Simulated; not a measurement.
# Fe2N6Ti8, r2SCAN: a self-consistent calculation at fixed positions

Program: an electronic-structure code (development build), plane waves with its own PAW datasets. The cell is a known structure type with other elements put in, at an estimated volume. It was generated, and needn't be a real material.

## Input

Lengths are in Å, energies in eV and positions fractional. Keys for the starting density, mixing and convergence are left out.

```yaml
crystal:
  lattice:
    - [1.468505, 2.543523, 0.0]
    - [-1.468505, 2.543523, 0.0]
    - [0.0, 0.0, 22.973678]
  atoms:
    - { symbol: Fe, position: [0.3333, 0.3334, 0.25] }
    - { symbol: Fe, position: [0.6666, 0.6667, 0.75] }
    - { symbol: "N", position: [0.0, 0.0, 0.0] }
    - { symbol: "N", position: [0.0, 0.0, 0.5] }
    - { symbol: Ti, position: [0.0, 0.0, 0.1547] }
    - { symbol: Ti, position: [0.0, 0.0, 0.6547] }
    - { symbol: Ti, position: [0.0, 0.0, 0.3453] }
    - { symbol: Ti, position: [0.0, 0.0, 0.8453] }
    - { symbol: Ti, position: [0.3333, 0.3334, 0.0542] }
    - { symbol: Ti, position: [0.6666, 0.6667, 0.5542] }
    - { symbol: Ti, position: [0.3333, 0.3334, 0.4458] }
    - { symbol: Ti, position: [0.6667, 0.6667, 0.9458] }
    - { symbol: "N", position: [0.6667, 0.6666, 0.10496] }
    - { symbol: "N", position: [0.3334, 0.3333, 0.60496] }
    - { symbol: "N", position: [0.6667, 0.6666, 0.39504] }
    - { symbol: "N", position: [0.3333, 0.3333, 0.89504] }
kpoints:
  mp_grid: { grid: [7, 7, 1], shift: [0.0, 0.0, 0.0] }
magnetization:
  spin_polarized: false
scf:
  occupations: { method: fermi_dirac }
  lower_state_search: "off"
hamiltonian:
  pseudopotentials: { kind: paw }
  xc: r2scan
basis:
  ecutwfc: 500
```

## Result

- Free energy: -31336.8419 eV per cell, -1958.5526 eV per atom (its zero depends on the PAW datasets)
- Energy extrapolated to zero smearing: -31336.6624 eV per cell
- Valence electrons: 158
- k-points at the start of the run: 25
- Spin: not polarised

Electrons near each atom are the smooth valence density's integral over a sphere (radii in Å: Fe 1.40, N 1.02, Ti 1.40). The spheres may overlap, only waves up to 11 Å⁻¹ are summed, and the values aren't ionic charges.

| Atom | Electrons |
|---|---|
| Fe 1 | 15.45 |
| Fe 2 | 15.45 |
| N 3 | 5.13 |
| N 4 | 5.12 |
| Ti 5 | 11.46 |
| Ti 6 | 11.46 |
| Ti 7 | 11.46 |
| Ti 8 | 11.46 |
| Ti 9 | 11.86 |
| Ti 10 | 11.86 |
| Ti 11 | 11.86 |
| Ti 12 | 11.86 |
| N 13 | 5.20 |
| N 14 | 5.20 |
| N 15 | 5.20 |
| N 16 | 5.20 |

Long-wave Fourier components of the smooth valence density, as its integral over the cell times exp(-iG·r), in electrons:

| h k l | d, Å | Re | Im |
|---|---|---|---|
| 0 0 2 | 11.487 | 2.28 | 0.00 |
| 0 0 4 | 5.743 | 0.70 | 0.00 |
| 0 0 6 | 3.829 | -13.3 | 0.00 |
| 0 0 8 | 2.872 | 12.4 | 0.00 |
| 0 1 0 | 2.543 | 2.21 | 0.01 |
| 1 0 0 | 2.543 | 2.21 | 0.00 |
| 1 1 0 | 2.543 | 2.22 | 0.00 |
| 0 1 1 | 2.528 | -18.8 | 0.01 |
| 0 1 -1 | 2.528 | 18.8 | -0.01 |
| 1 0 1 | 2.528 | -18.7 | -0.01 |
| 1 0 -1 | 2.528 | 18.8 | 0.01 |
| 1 1 1 | 2.528 | 18.8 | 0.00 |
| 1 1 -1 | 2.528 | -18.8 | 0.00 |
| 0 1 2 | 2.483 | -4.03 | 0.00 |

This state isn't known to be the ground state.
